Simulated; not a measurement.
# Cl4Rb2I2Pd, a composed functional: a self-consistent calculation at fixed positions

Program: an electronic-structure code (development build), plane waves with its own PAW datasets. The cell is a known structure type with other elements put in, then strained and with its atoms displaced. It was generated, and needn't be a real material.

## Input

Lengths are in Å, energies in eV and positions fractional. Keys for the starting density, mixing and convergence are left out.

```yaml
crystal:
  lattice:
    - [-4.008026, 4.043585, 4.502517]
    - [3.857378, -4.105096, 4.419435]
    - [4.259782, 4.356851, -4.559849]
  atoms:
    - { symbol: Cl, position: [0.189602, 0.222331, 0.387891] }
    - { symbol: Cl, position: [0.224642, 0.816694, 0.007111] }
    - { symbol: Cl, position: [0.794756, 0.818339, 0.581042] }
    - { symbol: Cl, position: [0.776422, 0.184388, 0.995011] }
    - { symbol: Rb, position: [0.240824, 0.731043, 0.489432] }
    - { symbol: Rb, position: [0.745504, 0.258887, 0.502358] }
    - { symbol: I, position: [0.336545, 0.33765, 0.974865] }
    - { symbol: I, position: [0.66711, 0.619989, 0.98963] }
    - { symbol: Pd, position: [0.997671, 0.000327, 0.985617] }
kpoints:
  mp_grid: { grid: [2, 2, 2], shift: [0, 0, 0] }
magnetization:
  spin_polarized: false
scf:
  occupations: { method: fermi_dirac }
hamiltonian:
  pseudopotentials: { kind: paw }
  xc:
    exchange: pbe
    correlation: pbe
    exx: [{ coeff: 0.191, omega: 0.564 }, { coeff: 0.083 }]
basis:
  ecutwfc: 420
```

## Result

The hybrid ran on the mesh above. Its free energy and density were then corrected to a 3×3×3 mesh, by adding the change that a PBE run showed between the two meshes.

- Free energy: -32874.4007 eV per cell, -3652.7112 eV per atom (its zero depends on the PAW datasets)
- Valence electrons: 98
- k-points at the start of the run: 8
- Spin: not polarised

Electrons near each atom are the smooth valence density's integral over a sphere (radii in Å: Cl 1.28, Rb 1.40, I 1.40, Pd 1.40). The spheres may overlap, only waves up to 11 Å⁻¹ are summed, and the values aren't ionic charges.

| Atom | Electrons |
|---|---|
| Cl 1 | 6.19 |
| Cl 2 | 6.22 |
| Cl 3 | 6.18 |
| Cl 4 | 6.23 |
| Rb 5 | 7.43 |
| Rb 6 | 7.42 |
| I 7 | 15.05 |
| I 8 | 15.06 |
| Pd 9 | 17.24 |

Long-wave Fourier components of the smooth valence density, as its integral over the cell times exp(-iG·r), in electrons:

| h k l | d, Å | Re | Im |
|---|---|---|---|
| 0 1 -1 | 6.147 | 4.91 | -2.69 |
| 1 0 -1 | 6.100 | 5.95 | 0.62 |
| 1 0 0 | 6.073 | 7.04 | 0.59 |
| 0 0 1 | 6.013 | 33.0 | 3.29 |
| 0 1 0 | 5.899 | 4.66 | -2.97 |
| 1 -1 0 | 5.659 | 31.8 | -1.91 |
| 1 1 -1 | 4.459 | 14.7 | -3.63 |
| 1 -1 1 | 4.194 | 33.9 | -1.01 |
| 1 -1 -1 | 4.051 | 32.7 | -8.12 |
| 1 1 -2 | 3.640 | 18.7 | 0.70 |
| 0 1 -2 | 3.546 | -6.92 | 1.34 |
| 2 0 -1 | 3.529 | 13.2 | 1.19 |
| 1 1 0 | 3.525 | 16.2 | 0.41 |
| 1 0 -2 | 3.493 | -5.43 | 1.94 |

This state isn't known to be the ground state.
